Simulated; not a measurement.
# Pd2Bi4, LDA with spin-orbit coupling: a self-consistent calculation at fixed positions

Program: an electronic-structure code (development build), plane waves with its own PAW datasets. The cell is a known structure type with other elements put in, at an estimated volume. It was generated, and needn't be a real material.

## Input

Lengths are in Å, energies in eV and positions fractional. Keys for the starting density, mixing and convergence are left out.

```yaml
crystal:
  lattice:
    - [0.0, 0.0, 5.68310072]
    - [3.48338812, -3.48338812, 2.84155086]
    - [3.48338812, 3.48338812, -2.84155086]
  atoms:
    - { symbol: Pd, position: [0.25, 0.0, 0.0], spin: 1, spin_axis: [0.61251, 0.61251, -0.49965] }
    - { symbol: Pd, position: [0.75, 0.0, 0.0], spin: 1, spin_axis: [0.61251, 0.61251, -0.49965] }
    - { symbol: Bi, position: [0.6608, 0.5, 0.8216] }
    - { symbol: Bi, position: [0.1608, 0.1784, 0.5] }
    - { symbol: Bi, position: [0.3392, 0.5, 0.1784] }
    - { symbol: Bi, position: [0.8392, 0.8216, 0.5] }
kpoints:
  mp_grid: { grid: [4, 4, 4], shift: [0.0, 0.0, 0.0] }
magnetization:
  noncollinear: true
  spin_orbit: true
scf:
  occupations: { method: fermi_dirac }
hamiltonian:
  pseudopotentials: { kind: paw_fr }
  xc: lda
basis:
  ecutwfc: 420
```

## Result

- Free energy: -62197.2935 eV per cell, -10366.2156 eV per atom (its zero depends on the PAW datasets)
- Energy extrapolated to zero smearing: -62197.2498 eV per cell
- Valence electrons: 96
- k-points at the start of the run: 24
- Spin: spinor wavefunctions, with every site's spin moment under 0.01 μB

Electrons near each atom are the smooth valence density's integral over a sphere (radii in Å: Pd 1.40, Bi 1.40). The spheres may overlap, only waves up to 11 Å⁻¹ are summed, and the values aren't ionic charges.

| Atom | Electrons |
|---|---|
| Pd 1 | 17.31 |
| Pd 2 | 17.31 |
| Bi 3 | 12.90 |
| Bi 4 | 12.90 |
| Bi 5 | 12.90 |
| Bi 6 | 12.90 |

Long-wave Fourier components of the smooth valence density, as its integral over the cell times exp(-iG·r), in electrons:

| h k l | d, Å | Re | Im |
|---|---|---|---|
| 0 1 0 | 4.926 | 17.4 | 0.00 |
| 0 0 1 | 4.926 | 17.4 | 0.00 |
| 0 1 1 | 3.483 | 10.1 | 0.00 |
| 0 1 -1 | 3.483 | 10.1 | 0.00 |
| 2 1 -1 | 2.842 | 7.47 | 0.00 |
| 1 1 -2 | 2.732 | -21.7 | 0.00 |
| 1 0 -2 | 2.732 | 21.7 | 0.00 |
| 1 2 -1 | 2.732 | 21.7 | 0.00 |
| 1 -1 -1 | 2.732 | -21.7 | 0.00 |
| 1 2 0 | 2.732 | -21.7 | 0.00 |
| 1 -1 0 | 2.732 | 21.7 | 0.00 |
| 1 1 1 | 2.732 | 21.7 | 0.00 |
| 1 0 1 | 2.732 | -21.7 | 0.00 |
| 0 2 0 | 2.463 | 24.0 | 0.00 |

This state isn't known to be the ground state.
